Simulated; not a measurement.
# Cu2Cl2O8, a composed functional: a self-consistent calculation at fixed positions

Program: an electronic-structure code (development build), plane waves with its own PAW datasets. The cell is a known structure type with other elements put in, then strained and with its atoms displaced. It was generated, and needn't be a real material.

## Input

Lengths are in Å, energies in eV and positions fractional. Keys for the starting density, mixing and convergence are left out.

```yaml
crystal:
  lattice:
    - [-3.596727, 3.531457, 3.019597]
    - [3.615815, -3.517438, 3.02538]
    - [3.439188, 3.359899, -3.003599]
  atoms:
    - { symbol: Cu, position: [0.028629, 0.99765, 0.999658] }
    - { symbol: Cu, position: [0.735982, 0.257115, 0.509309] }
    - { symbol: Cl, position: [0.513494, 0.485828, 0.98178] }
    - { symbol: Cl, position: [0.241349, 0.766862, 0.510021] }
    - { symbol: O, position: [0.52946, 0.337926, 0.177189] }
    - { symbol: O, position: [0.073021, 0.41752, 0.304332] }
    - { symbol: O, position: [0.170653, 0.348557, 0.826337] }
    - { symbol: O, position: [0.027666, 0.759677, 0.663091] }
    - { symbol: O, position: [0.209636, 0.910598, 0.296375] }
    - { symbol: O, position: [0.661056, 0.480091, 0.809583] }
    - { symbol: O, position: [0.589305, 0.915528, 0.688202] }
    - { symbol: O, position: [0.682604, 0.867546, 0.202112] }
kpoints:
  mp_grid: { grid: [4, 4, 4], shift: [0.0, 0.5, 0.0] }
magnetization:
  spin_polarized: false
scf:
  occupations: { method: gaussian, width: 0.1101 }
  lower_state_search: "off"
hamiltonian:
  pseudopotentials: { kind: paw }
  xc:
    exchange: { pbe: { weight: 1.0, kappa: 0.799, mu: 0.165 } }
    correlation: pbe
basis:
  ecutwfc: 420
```

## Result

- Free energy: -19818.6303 eV per cell, -1651.5525 eV per atom (its zero depends on the PAW datasets)
- Energy extrapolated to zero smearing: -19818.6301 eV per cell
- Valence electrons: 100
- k-points at the start of the run: 32
- Spin: not polarised

Electrons near each atom are the smooth valence density's integral over a sphere (radii in Å: Cu 1.40, Cl 1.28, O 0.95). The spheres may overlap, only waves up to 11 Å⁻¹ are summed, and the values aren't ionic charges.

| Atom | Electrons |
|---|---|
| Cu 1 | 18.21 |
| Cu 2 | 18.08 |
| Cl 3 | 8.43 |
| Cl 4 | 7.73 |
| O 5 | 5.70 |
| O 6 | 5.56 |
| O 7 | 5.65 |
| O 8 | 5.57 |
| O 9 | 5.63 |
| O 10 | 5.83 |
| O 11 | 5.60 |
| O 12 | 5.44 |

Long-wave Fourier components of the smooth valence density, as its integral over the cell times exp(-iG·r), in electrons:

| h k l | d, Å | Re | Im |
|---|---|---|---|
| 1 -1 0 | 5.041 | 0.75 | -8.44 |
| 0 0 1 | 4.818 | 0.22 | 0.90 |
| 0 1 0 | 4.603 | 8.94 | -9.37 |
| 1 0 -1 | 4.574 | 11.2 | -11.8 |
| 1 0 0 | 4.554 | 9.59 | 9.27 |
| 0 1 -1 | 4.532 | 8.89 | 9.48 |
| 1 -1 -1 | 3.525 | 42.8 | -1.47 |
| 1 -1 1 | 3.443 | 42.6 | 0.67 |
| 1 1 -1 | 3.022 | 0.57 | -2.67 |
| 1 -2 0 | 2.830 | 7.21 | -8.00 |
| 2 -1 -1 | 2.822 | -0.97 | -1.65 |
| 2 -1 0 | 2.796 | 8.28 | -11.7 |
| 1 -2 1 | 2.792 | 3.38 | 0.83 |
| 0 1 1 | 2.754 | 6.33 | 2.67 |

This state isn't known to be the ground state.
